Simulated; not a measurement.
# WC, r2SCAN +U: a self-consistent calculation at fixed positions

Program: an electronic-structure code (development build), plane waves with its own PAW datasets. The cell is disordered. It was generated, and needn't be a real material.

## Input

Lengths are in Å, energies in eV and positions fractional. Keys for the starting density, mixing and convergence are left out.

```yaml
crystal:
  lattice:
    - [2.849299, 0.005073, -0.284703]
    - [0.251426, 2.585101, 0.012197]
    - [-0.607282, 0.025381, 3.097275]
  atoms:
    - { symbol: W, position: [0.465987, 0.331409, 0.444704] }
    - { symbol: C, position: [0.712151, 0.805387, 0.009115] }
kpoints:
  mp_grid: { grid: [7, 7, 6], shift: [0.5, 0.0, 0.0] }
magnetization:
  spin_polarized: false
scf:
  occupations: { method: methfessel_paxton, width: 0.0275 }
  lower_state_search: "off"
hamiltonian:
  pseudopotentials: { kind: paw }
  xc: r2scan
  hubbard:
    projectors: all-electron-ortho-atomic
    sites: [{ species: W, l: d, u_eff: 2.43 }]
basis:
  ecutwfc: 500
```

## Result

- Free energy: -10644.2213 eV per cell, -5322.1107 eV per atom (its zero depends on the PAW datasets)
- Energy extrapolated to zero smearing: -10644.2213 eV per cell
- Valence electrons: 18
- k-points at the start of the run: 148
- Spin: not polarised

Electrons near each atom are the smooth valence density's integral over a sphere (radii in Å: W 1.40, C 1.06). The spheres may overlap, only waves up to 11 Å⁻¹ are summed, and the values aren't ionic charges.

| Atom | Electrons |
|---|---|
| W 1 | 12.93 |
| C 2 | 4.00 |

Eigenvalues of the Hubbard occupation matrices (for one spin):

- W 1 5d: 0.36 0.43 0.47 0.50 0.60

Long-wave Fourier components of the smooth valence density, as its integral over the cell times exp(-iG·r), in electrons:

| h k l | d, Å | Re | Im |
|---|---|---|---|
| 0 0 1 | 3.021 | -4.57 | -2.66 |
| 1 0 0 | 2.728 | -6.95 | 0.71 |
| 0 1 0 | 2.584 | -2.28 | -3.38 |
| 1 0 -1 | 2.400 | 4.86 | 0.94 |
| 0 1 1 | 1.987 | 1.09 | 4.90 |
| 1 1 0 | 1.977 | -0.06 | 3.71 |
| 0 1 -1 | 1.942 | 3.06 | 3.44 |
| 1 1 -1 | 1.823 | -2.79 | -2.43 |
| 1 -1 0 | 1.789 | 2.68 | -1.74 |
| 1 0 1 | 1.784 | 2.40 | 2.52 |
| 1 -1 -1 | 1.700 | -0.41 | 2.85 |
| 1 1 1 | 1.526 | -0.35 | -1.87 |
| 1 0 -2 | 1.521 | -1.91 | 1.23 |
| 0 0 2 | 1.510 | 1.86 | 1.31 |

This state isn't known to be the ground state.
